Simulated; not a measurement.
# NaO2Ni, HSE06: a self-consistent calculation at fixed positions

Program: an electronic-structure code (development build), plane waves with its own PAW datasets. The cell is a known structure type with other elements put in, then strained and with its atoms displaced. It was generated, and needn't be a real material.

## Input

Lengths are in Å, energies in eV and positions fractional. Keys for the starting density, mixing and convergence are left out.

```yaml
crystal:
  lattice:
    - [0.006932, 2.75892, 0.000599]
    - [3.207749, -1.371448, 0.005421]
    - [-0.060363, 1.37818, -5.2973]
  atoms:
    - { symbol: Na, position: [0.611527, 0.513064, 0.468246], spin: 0.0 }
    - { symbol: O, position: [0.30693, 0.854806, 0.233217], spin: 0.0 }
    - { symbol: O, position: [0.646226, 0.116177, 0.830044], spin: 0.0 }
    - { symbol: Ni, position: [0.993088, 0.007968, 0.007989], spin: 2.0 }
kpoints:
  mp_grid: { grid: [7, 6, 4], shift: [0, 0, 0] }
magnetization:
  spin_polarized: true
scf:
  occupations: { method: fermi_dirac }
hamiltonian:
  pseudopotentials: { kind: paw }
  xc: hse06
basis:
  ecutwfc: 420
```

## Result

- Free energy: -8457.9233 eV per cell, -2114.4808 eV per atom (its zero depends on the PAW datasets)
- Energy extrapolated to zero smearing: -8457.9233 eV per cell
- Valence electrons: 39
- k-points at the start of the run: 86
- Spin: collinear
- Total spin moment of the cell: about 1.0 μB

Electrons near each atom are the smooth valence density's integral over a sphere (radii in Å: Na 1.40, O 0.95, Ni 1.38). The spheres may overlap, only waves up to 11 Å⁻¹ are summed, and the values aren't ionic charges. The spin moments are the program's own, from other spheres that don't overlap.

| Atom | Electrons | Spin moment, μB |
|---|---|---|
| Na 1 | 8.54 | 0.00 |
| O 2 | 5.71 | 0.00 |
| O 3 | 5.82 | 0.11 |
| Ni 4 | 19.06 | 0.80 |

Long-wave Fourier components of the smooth valence density, as its integral over the cell times exp(-iG·r), in electrons:

| h k l | d, Å | Re | Im |
|---|---|---|---|
| 0 0 1 | 5.298 | 11.5 | -3.08 |
| 0 1 0 | 3.211 | 13.3 | 0.48 |
| 0 1 -1 | 2.763 | 14.9 | -2.99 |
| 0 1 1 | 2.729 | 26.6 | -1.33 |
| 0 0 2 | 2.649 | 12.0 | 3.84 |
| 1 0 0 | 2.473 | 3.72 | 3.93 |
| 1 0 1 | 2.466 | 9.86 | -2.62 |
| 1 -1 1 | 2.464 | 2.52 | 3.61 |
| 1 -1 0 | 2.458 | 9.48 | -2.82 |
| 1 0 -1 | 2.067 | 18.2 | -1.79 |
| 1 -1 2 | 2.062 | 20.1 | -2.66 |
| 0 1 -2 | 2.057 | 0.47 | 0.15 |
| 1 0 2 | 2.056 | 4.89 | 1.16 |
| 1 -1 -1 | 2.052 | 6.48 | 5.44 |

This state isn't known to be the ground state.
